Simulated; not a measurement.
# KIn3Ga2Se8, PBE: a self-consistent calculation at fixed positions

Program: an electronic-structure code (development build), plane waves with its own PAW datasets. The cell is a known structure type with other elements put in, at an estimated volume. It was generated, and needn't be a real material.

## Input

Lengths are in Å, energies in eV and positions fractional. Keys for the starting density, mixing and convergence are left out.

```yaml
crystal:
  lattice:
    - [4.041883, 7.000746, 0.0]
    - [-4.041883, 7.000746, 0.0]
    - [0.0, 0.0, 6.509878]
  atoms:
    - { symbol: K, position: [0.0, 0.0, 0.5] }
    - { symbol: In, position: [0.5, 0.5, 0.0] }
    - { symbol: In, position: [0.0, 0.5, 0.0] }
    - { symbol: In, position: [0.5, 0.0, 0.0] }
    - { symbol: Ga, position: [0.66667, 0.66666, 0.5976] }
    - { symbol: Ga, position: [0.33333, 0.33334, 0.4024] }
    - { symbol: Se, position: [0.66667, 0.66666, 0.2346] }
    - { symbol: Se, position: [0.33333, 0.33334, 0.7654] }
    - { symbol: Se, position: [0.82064, 0.35872, 0.7614] }
    - { symbol: Se, position: [0.82064, 0.82064, 0.7614] }
    - { symbol: Se, position: [0.35872, 0.82064, 0.7614] }
    - { symbol: Se, position: [0.17936, 0.64128, 0.2386] }
    - { symbol: Se, position: [0.64128, 0.17936, 0.2386] }
    - { symbol: Se, position: [0.17936, 0.17936, 0.2386] }
kpoints:
  mp_grid: { grid: [3, 3, 3], shift: [0.0, 0.0, 0.0] }
magnetization:
  spin_polarized: false
scf:
  occupations: { method: fermi_dirac, width: 0.0142 }
  lower_state_search: "off"
hamiltonian:
  pseudopotentials: { kind: paw }
  xc: pbe
basis:
  ecutwfc: 420
```

## Result

- Free energy: -69658.7413 eV per cell, -4975.6244 eV per atom (its zero depends on the PAW datasets)
- Energy extrapolated to zero smearing: -69658.7413 eV per cell
- Valence electrons: 202
- k-points at the start of the run: 7
- Spin: not polarised

Electrons near each atom are the smooth valence density's integral over a sphere (radii in Å: K 1.40, In 1.40, Ga 1.40, Se 1.40). The spheres may overlap, only waves up to 11 Å⁻¹ are summed, and the values aren't ionic charges.

| Atom | Electrons |
|---|---|
| K 1 | 7.92 |
| In 2 | 11.37 |
| In 3 | 11.37 |
| In 4 | 11.37 |
| Ga 5 | 12.25 |
| Ga 6 | 12.25 |
| Se 7 | 15.12 |
| Se 8 | 15.12 |
| Se 9 | 15.08 |
| Se 10 | 15.08 |
| Se 11 | 15.08 |
| Se 12 | 15.08 |
| Se 13 | 15.08 |
| Se 14 | 15.08 |

Long-wave Fourier components of the smooth valence density, as its integral over the cell times exp(-iG·r), in electrons:

| h k l | d, Å | Re | Im |
|---|---|---|---|
| 1 0 0 | 7.001 | -23.5 | 0.00 |
| 0 1 0 | 7.001 | -23.5 | 0.00 |
| 1 1 0 | 7.001 | -23.5 | 0.00 |
| 0 0 1 | 6.510 | 15.9 | 0.00 |
| 0 1 1 | 4.767 | -24.3 | 0.00 |
| 0 1 -1 | 4.767 | 6.50 | 0.00 |
| 1 0 1 | 4.767 | -24.3 | 0.00 |
| 1 0 -1 | 4.767 | 6.50 | 0.00 |
| 1 1 1 | 4.767 | 6.50 | 0.00 |
| 1 1 -1 | 4.767 | -24.3 | 0.00 |
| 1 -1 0 | 4.042 | 19.0 | 0.00 |
| 1 2 0 | 4.042 | 19.0 | 0.00 |
| 2 1 0 | 4.042 | 19.0 | 0.00 |
| 2 0 0 | 3.500 | -25.6 | 0.00 |

This state isn't known to be the ground state.
